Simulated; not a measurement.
# As4H12, PBE: a self-consistent calculation at fixed positions

Program: an electronic-structure code (development build), plane waves with its own PAW datasets. The cell is a slab in vacuum. It was generated, and needn't be a real material.

## Input

Lengths are in Å, energies in eV and positions fractional. Keys for the starting density, mixing and convergence are left out.

```yaml
crystal:
  lattice:
    - [6.296709, 0.0, 0.0]
    - [-0.077382, 6.2295, 0.0]
    - [0.0, 0.0, 15.209905]
  atoms:
    - { symbol: As, position: [0.247294, 0.240094, 0.353394] }
    - { symbol: As, position: [0.748526, 0.741975, 0.348754] }
    - { symbol: As, position: [0.740385, 0.245357, 0.140804] }
    - { symbol: As, position: [0.247377, 0.756247, 0.144312] }
    - { symbol: H, position: [0.487126, 0.989217, 0.322467] }
    - { symbol: H, position: [0.68256, 0.485488, 0.244204] }
    - { symbol: H, position: [0.502509, 0.988098, 0.169338] }
    - { symbol: H, position: [0.308261, 0.482992, 0.245745] }
    - { symbol: H, position: [0.19223, 0.492014, 0.248413] }
    - { symbol: H, position: [0.002876, 0.684644, 0.03678] }
    - { symbol: H, position: [0.818523, 0.492557, 0.248887] }
    - { symbol: H, position: [0.004969, 0.32402, 0.038395] }
    - { symbol: H, position: [0.497124, 0.982764, 0.382291] }
    - { symbol: H, position: [0.9989, 0.184073, 0.037206] }
    - { symbol: H, position: [0.502849, 0.996989, 0.115118] }
    - { symbol: H, position: [0.993904, 0.815198, 0.03146] }
kpoints:
  mp_grid: { grid: [3, 3, 1], shift: [0.5, 0.0, 0.0] }
magnetization:
  spin_polarized: false
scf:
  occupations: { method: fermi_dirac }
  lower_state_search: "off"
hamiltonian:
  pseudopotentials: { kind: paw }
  xc: pbe
basis:
  ecutwfc: 420
```

## Result

- Free energy: -19600.5827 eV per cell, -1225.0364 eV per atom (its zero depends on the PAW datasets)
- Energy extrapolated to zero smearing: -19600.3905 eV per cell
- Valence electrons: 72
- k-points at the start of the run: 5
- Spin: not polarised

Electrons near each atom are the smooth valence density's integral over a sphere (radii in Å: As 1.40, H 0.66). The spheres may overlap, only waves up to 11 Å⁻¹ are summed, and the values aren't ionic charges.

| Atom | Electrons |
|---|---|
| As 1 | 13.51 |
| As 2 | 13.52 |
| As 3 | 13.58 |
| As 4 | 13.56 |
| H 5 | 0.63 |
| H 6 | 0.67 |
| H 7 | 0.70 |
| H 8 | 0.78 |
| H 9 | 0.78 |
| H 10 | 0.72 |
| H 11 | 0.67 |
| H 12 | 0.68 |
| H 13 | 0.64 |
| H 14 | 0.68 |
| H 15 | 0.70 |
| H 16 | 0.72 |

Long-wave Fourier components of the smooth valence density, as its integral over the cell times exp(-iG·r), in electrons:

| h k l | d, Å | Re | Im |
|---|---|---|---|
| 0 0 1 | 15.210 | 4.83 | -54.4 |
| 0 0 2 | 7.605 | -15.5 | -2.41 |
| 1 0 0 | 6.296 | -0.47 | -0.13 |
| 0 1 0 | 6.229 | 0.98 | 0.01 |
| 1 0 1 | 5.817 | 2.72 | 2.79 |
| 1 0 -1 | 5.817 | 2.86 | -1.63 |
| 0 1 1 | 5.765 | 0.72 | -0.05 |
| 0 1 -1 | 5.765 | 0.09 | 0.14 |
| 0 0 3 | 5.070 | 3.49 | -19.3 |
| 1 0 2 | 4.850 | 4.05 | -0.77 |
| 1 0 -2 | 4.850 | 3.23 | 0.63 |
| 0 1 2 | 4.819 | 1.96 | -1.60 |
| 0 1 -2 | 4.819 | 2.06 | -0.42 |
| 1 -1 0 | 4.456 | -2.86 | -1.93 |

This state isn't known to be the ground state.
